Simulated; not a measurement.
# Ta8In2C6, a composed functional: a self-consistent calculation at fixed positions

Program: an electronic-structure code (development build), plane waves with its own PAW datasets. The cell is a known structure type with other elements put in, then strained and with its atoms displaced. It was generated, and needn't be a real material.

## Input

Lengths are in Å, energies in eV and positions fractional. Keys for the starting density, mixing and convergence are left out.

```yaml
crystal:
  lattice:
    - [1.614104, 2.75171, -0.012057]
    - [-1.537378, 2.707412, -0.031735]
    - [0.152446, -0.195871, 24.344767]
  atoms:
    - { symbol: Ta, position: [0.319237, 0.338231, 0.054441] }
    - { symbol: Ta, position: [0.672021, 0.66708, 0.554208] }
    - { symbol: Ta, position: [0.365364, 0.355304, 0.44788] }
    - { symbol: Ta, position: [0.629378, 0.701841, 0.945515] }
    - { symbol: Ta, position: [0.050291, 0.939532, 0.161063] }
    - { symbol: Ta, position: [0.003027, 0.985359, 0.653295] }
    - { symbol: Ta, position: [0.007025, 0.973065, 0.343713] }
    - { symbol: Ta, position: [0.014141, 0.97988, 0.83919] }
    - { symbol: In, position: [0.368245, 0.330608, 0.247654] }
    - { symbol: In, position: [0.680588, 0.673524, 0.751] }
    - { symbol: C, position: [0.662733, 0.688075, 0.104832] }
    - { symbol: C, position: [0.312654, 0.339331, 0.60796] }
    - { symbol: C, position: [0.650549, 0.663497, 0.399694] }
    - { symbol: C, position: [0.332458, 0.308763, 0.893163] }
    - { symbol: C, position: [0.019017, 0.977651, 0.003552] }
    - { symbol: C, position: [0.981901, 0.011836, 0.499852] }
kpoints:
  mp_grid: { grid: [6, 7, 1], shift: [0.5, 0.0, 0.0] }
magnetization:
  spin_polarized: false
scf:
  occupations: { method: cold, width: 0.0511 }
  lower_state_search: "off"
hamiltonian:
  pseudopotentials: { kind: paw }
  xc: { exchange: { b88: 0.61, rpw86: 0.39 }, correlation: vwn5 }
basis:
  ecutwfc: 420
```

## Result

- Free energy: -93465.2872 eV per cell, -5841.5804 eV per atom (its zero depends on the PAW datasets)
- Energy extrapolated to zero smearing: -93465.2871 eV per cell
- Valence electrons: 154
- k-points at the start of the run: 21
- Spin: not polarised

Electrons near each atom are the smooth valence density's integral over a sphere (radii in Å: Ta 1.40, In 1.40, C 1.06). The spheres may overlap, only waves up to 11 Å⁻¹ are summed, and the values aren't ionic charges.

| Atom | Electrons |
|---|---|
| Ta 1 | 11.66 |
| Ta 2 | 11.61 |
| Ta 3 | 11.76 |
| Ta 4 | 11.52 |
| Ta 5 | 11.44 |
| Ta 6 | 11.61 |
| Ta 7 | 11.33 |
| Ta 8 | 11.44 |
| In 9 | 11.89 |
| In 10 | 11.85 |
| C 11 | 4.12 |
| C 12 | 4.25 |
| C 13 | 4.19 |
| C 14 | 4.12 |
| C 15 | 4.13 |
| C 16 | 4.18 |

Long-wave Fourier components of the smooth valence density, as its integral over the cell times exp(-iG·r), in electrons:

| h k l | d, Å | Re | Im |
|---|---|---|---|
| 0 0 1 | 24.341 | -0.68 | 0.11 |
| 0 0 2 | 12.171 | 5.36 | -0.86 |
| 0 0 3 | 8.114 | -1.94 | 0.42 |
| 0 0 4 | 6.085 | -2.93 | -0.19 |
| 0 0 5 | 4.868 | 3.98 | -1.58 |
| 0 0 6 | 4.057 | -3.53 | 0.69 |
| 0 0 7 | 3.477 | -4.04 | -2.09 |
| 0 0 8 | 3.043 | -0.86 | 0.44 |
| 1 0 0 | 2.762 | 2.39 | -2.16 |
| 1 0 1 | 2.746 | -14.9 | -1.29 |
| 1 0 -1 | 2.744 | 13.9 | -5.26 |
| 1 1 0 | 2.728 | 6.24 | 3.28 |
| 1 1 -1 | 2.716 | -17.5 | 1.91 |
| 1 1 1 | 2.707 | 12.2 | -4.14 |

This state isn't known to be the ground state.
